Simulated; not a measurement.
# Cd2As2Ca, PBEsol: a self-consistent calculation at fixed positions

Program: an electronic-structure code (development build), plane waves with its own PAW datasets. The cell is a known structure type with other elements put in, at an estimated volume. It was generated, and needn't be a real material.

## Input

Lengths are in Å, energies in eV and positions fractional. Keys for the starting density, mixing and convergence are left out.

```yaml
crystal:
  lattice:
    - [2.236725, 3.874119, 0.0]
    - [-2.236725, 3.874119, 0.0]
    - [0.0, 0.0, 7.31013]
  atoms:
    - { symbol: Cd, position: [0.3333, 0.3334, 0.6297], spin: 0.2 }
    - { symbol: Cd, position: [0.6667, 0.6666, 0.3703], spin: 0.2 }
    - { symbol: As, position: [0.3333, 0.3334, 0.2387], spin: 0.2 }
    - { symbol: As, position: [0.6667, 0.6666, 0.7613], spin: 0.2 }
    - { symbol: Ca, position: [0.0, 0.0, 0.0], spin: 0.2 }
kpoints:
  mp_grid: { grid: [5, 5, 3], shift: [0.0, 0.0, 0.5] }
magnetization:
  spin_polarized: true
scf:
  occupations: { method: fermi_dirac, width: 0.0259 }
hamiltonian:
  pseudopotentials: { kind: paw }
  xc: pbesol
basis:
  ecutwfc: 420
total_charge: 1.0
```

## Result

- Free energy: -27799.6699 eV per cell, -5559.9340 eV per atom (its zero depends on the PAW datasets)
- Energy extrapolated to zero smearing: -27799.6677 eV per cell
- Valence electrons: 79
- k-points at the start of the run: 24
- Spin: collinear, with every site's spin moment under 0.01 μB

Electrons near each atom are the smooth valence density's integral over a sphere (radii in Å: Cd 1.40, As 1.40, Ca 1.40). The spheres may overlap, only waves up to 11 Å⁻¹ are summed, and the values aren't ionic charges.

| Atom | Electrons |
|---|---|
| Cd 1 | 18.63 |
| Cd 2 | 18.63 |
| As 3 | 13.89 |
| As 4 | 13.89 |
| Ca 5 | 8.31 |

Long-wave Fourier components of the smooth valence density, as its integral over the cell times exp(-iG·r), in electrons:

| h k l | d, Å | Re | Im |
|---|---|---|---|
| 0 0 1 | 7.310 | -14.7 | 0.00 |
| 0 1 0 | 3.874 | -20.4 | 0.00 |
| 1 0 0 | 3.874 | -20.4 | 0.00 |
| 1 1 0 | 3.874 | -20.4 | 0.00 |
| 0 0 2 | 3.655 | -17.6 | 0.00 |
| 0 1 1 | 3.423 | 14.9 | 0.00 |
| 0 1 -1 | 3.423 | 15.8 | 0.00 |
| 1 0 1 | 3.423 | 14.8 | 0.00 |
| 1 0 -1 | 3.423 | 15.8 | 0.00 |
| 1 1 1 | 3.423 | 15.8 | 0.00 |
| 1 1 -1 | 3.423 | 14.8 | 0.00 |
| 0 1 2 | 2.659 | -8.63 | 0.00 |
| 0 1 -2 | 2.659 | 38.3 | 0.00 |
| 1 0 2 | 2.659 | -8.65 | 0.00 |

This state isn't known to be the ground state.
